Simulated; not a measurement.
# Th2Se6Mn2, a composed functional: a self-consistent calculation at fixed positions

Program: an electronic-structure code (development build), plane waves with its own PAW datasets. The cell is strained, with displaced atoms. It was generated, and needn't be a real material.

## Input

Lengths are in Å, energies in eV and positions fractional. Keys for the starting density, mixing and convergence are left out.

```yaml
crystal:
  lattice:
    - [4.064557, 0.008685, -0.061836]
    - [2.018493, -6.253248, 0.103081]
    - [0.142506, 0.194549, -9.230887]
  atoms:
    - { symbol: Th, position: [0.759335, 0.510995, 0.745718] }
    - { symbol: Th, position: [0.233824, 0.492503, 0.256414] }
    - { symbol: Se, position: [0.089704, 0.836559, 0.750738] }
    - { symbol: Se, position: [0.894033, 0.166222, 0.251805] }
    - { symbol: Mn, position: [0.989212, 0.00198, 0.998589] }
    - { symbol: Mn, position: [0.021691, 0.979229, 0.500447] }
    - { symbol: Se, position: [0.358077, 0.278238, 0.937615] }
    - { symbol: Se, position: [0.658812, 0.710267, 0.436008] }
    - { symbol: Se, position: [0.651831, 0.702035, 0.057674] }
    - { symbol: Se, position: [0.341865, 0.300433, 0.562424] }
kpoints:
  mp_grid: { grid: [5, 3, 2], shift: [0.0, 0.0, 0.5] }
magnetization:
  spin_polarized: false
scf:
  occupations: { method: fermi_dirac }
  lower_state_search: "off"
hamiltonian:
  pseudopotentials: { kind: paw }
  xc: { exchange: slater, correlation: vwn5 }
basis:
  ecutwfc: 420
```

## Result

- Free energy: -65739.0287 eV per cell, -6573.9029 eV per atom (its zero depends on the PAW datasets)
- Energy extrapolated to zero smearing: -65738.7728 eV per cell
- Valence electrons: 150
- k-points at the start of the run: 15
- Spin: not polarised

Electrons near each atom are the smooth valence density's integral over a sphere (radii in Å: Th 1.40, Se 1.40, Mn 1.40). The spheres may overlap, only waves up to 11 Å⁻¹ are summed, and the values aren't ionic charges.

| Atom | Electrons |
|---|---|
| Th 1 | 8.54 |
| Th 2 | 8.55 |
| Se 3 | 15.19 |
| Se 4 | 15.14 |
| Mn 5 | 14.17 |
| Mn 6 | 14.14 |
| Se 7 | 15.01 |
| Se 8 | 15.11 |
| Se 9 | 15.02 |
| Se 10 | 15.09 |

Long-wave Fourier components of the smooth valence density, as its integral over the cell times exp(-iG·r), in electrons:

| h k l | d, Å | Re | Im |
|---|---|---|---|
| 0 0 1 | 9.221 | -0.56 | 0.45 |
| 0 1 0 | 6.253 | 9.17 | 1.50 |
| 0 1 -1 | 5.280 | 6.28 | -2.67 |
| 0 1 1 | 5.077 | -2.96 | -1.51 |
| 0 0 2 | 4.611 | 22.6 | 1.52 |
| 1 0 0 | 3.868 | 16.1 | 0.74 |
| 1 1 0 | 3.861 | 12.6 | 1.65 |
| 0 1 -2 | 3.788 | 12.9 | -0.03 |
| 0 1 2 | 3.638 | 11.7 | 3.16 |
| 1 0 1 | 3.622 | 17.1 | 3.11 |
| 1 1 1 | 3.581 | -13.3 | -0.69 |
| 1 1 -1 | 3.541 | 14.0 | -0.13 |
| 1 0 -1 | 3.515 | -20.1 | 2.58 |
| 0 2 0 | 3.127 | -20.1 | 1.33 |

This state isn't known to be the ground state.
